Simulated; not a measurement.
# Cl6Y2, a composed functional: a self-consistent calculation at fixed positions

Program: an electronic-structure code (development build), plane waves with its own PAW datasets. The cell is disordered. It was generated, and needn't be a real material.

## Input

Lengths are in Å, energies in eV and positions fractional. Keys for the starting density, mixing and convergence are left out.

```yaml
crystal:
  lattice:
    - [7.465226, -1.842114, 0.841429]
    - [0.784085, 5.783487, -0.869197]
    - [-1.063693, -1.505539, 5.828961]
  atoms:
    - { symbol: Cl, position: [0.747956, 0.24992, 0.49406] }
    - { symbol: Cl, position: [0.653236, 0.459379, 0.188473] }
    - { symbol: "Y", position: [0.700235, 0.867709, 0.786182] }
    - { symbol: "Y", position: [0.191402, 0.070836, 0.074493] }
    - { symbol: Cl, position: [0.323442, 0.867376, 0.492154] }
    - { symbol: Cl, position: [0.009878, 0.610796, 0.237622] }
    - { symbol: Cl, position: [0.091094, 0.291752, 0.658122] }
    - { symbol: Cl, position: [0.378869, 0.555576, 0.96679] }
kpoints:
  mp_grid: { grid: [3, 4, 3], shift: [0.0, 0.5, 0.0] }
magnetization:
  spin_polarized: false
scf:
  occupations: { method: fermi_dirac }
  lower_state_search: "off"
hamiltonian:
  pseudopotentials: { kind: paw }
  xc: { exchange: { pbe: 0.44, rpw86: 0.56 }, correlation: lda }
basis:
  ecutwfc: 420
```

## Result

- Free energy: -14472.8477 eV per cell, -1809.1060 eV per atom (its zero depends on the PAW datasets)
- Energy extrapolated to zero smearing: -14472.7324 eV per cell
- Valence electrons: 64
- k-points at the start of the run: 18
- Spin: not polarised

Electrons near each atom are the smooth valence density's integral over a sphere (radii in Å: Cl 1.28, Y 1.40). The spheres may overlap, only waves up to 11 Å⁻¹ are summed, and the values aren't ionic charges.

| Atom | Electrons |
|---|---|
| Cl 1 | 6.13 |
| Cl 2 | 6.13 |
| Y 3 | 8.44 |
| Y 4 | 8.45 |
| Cl 5 | 6.14 |
| Cl 6 | 6.13 |
| Cl 7 | 6.12 |
| Cl 8 | 6.13 |

Long-wave Fourier components of the smooth valence density, as its integral over the cell times exp(-iG·r), in electrons:

| h k l | d, Å | Re | Im |
|---|---|---|---|
| 1 0 0 | 7.664 | 1.07 | -2.22 |
| 0 0 1 | 5.580 | 2.41 | -1.32 |
| 0 1 0 | 5.346 | -0.47 | -0.43 |
| 0 1 -1 | 5.018 | -2.63 | -4.32 |
| 1 -1 0 | 4.692 | -0.10 | 1.47 |
| 1 0 -1 | 4.646 | 0.41 | -2.60 |
| 1 0 1 | 4.387 | -5.18 | -7.89 |
| 1 -1 1 | 4.345 | -3.47 | 4.06 |
| 1 1 0 | 4.131 | 1.24 | -9.62 |
| 1 1 -1 | 4.065 | 2.21 | 9.81 |
| 2 0 0 | 3.832 | -11.9 | -8.92 |
| 2 -1 0 | 3.335 | -3.54 | -4.34 |
| 0 1 1 | 3.253 | -2.60 | 9.23 |
| 2 0 -1 | 3.252 | 0.81 | 0.85 |

This state isn't known to be the ground state.
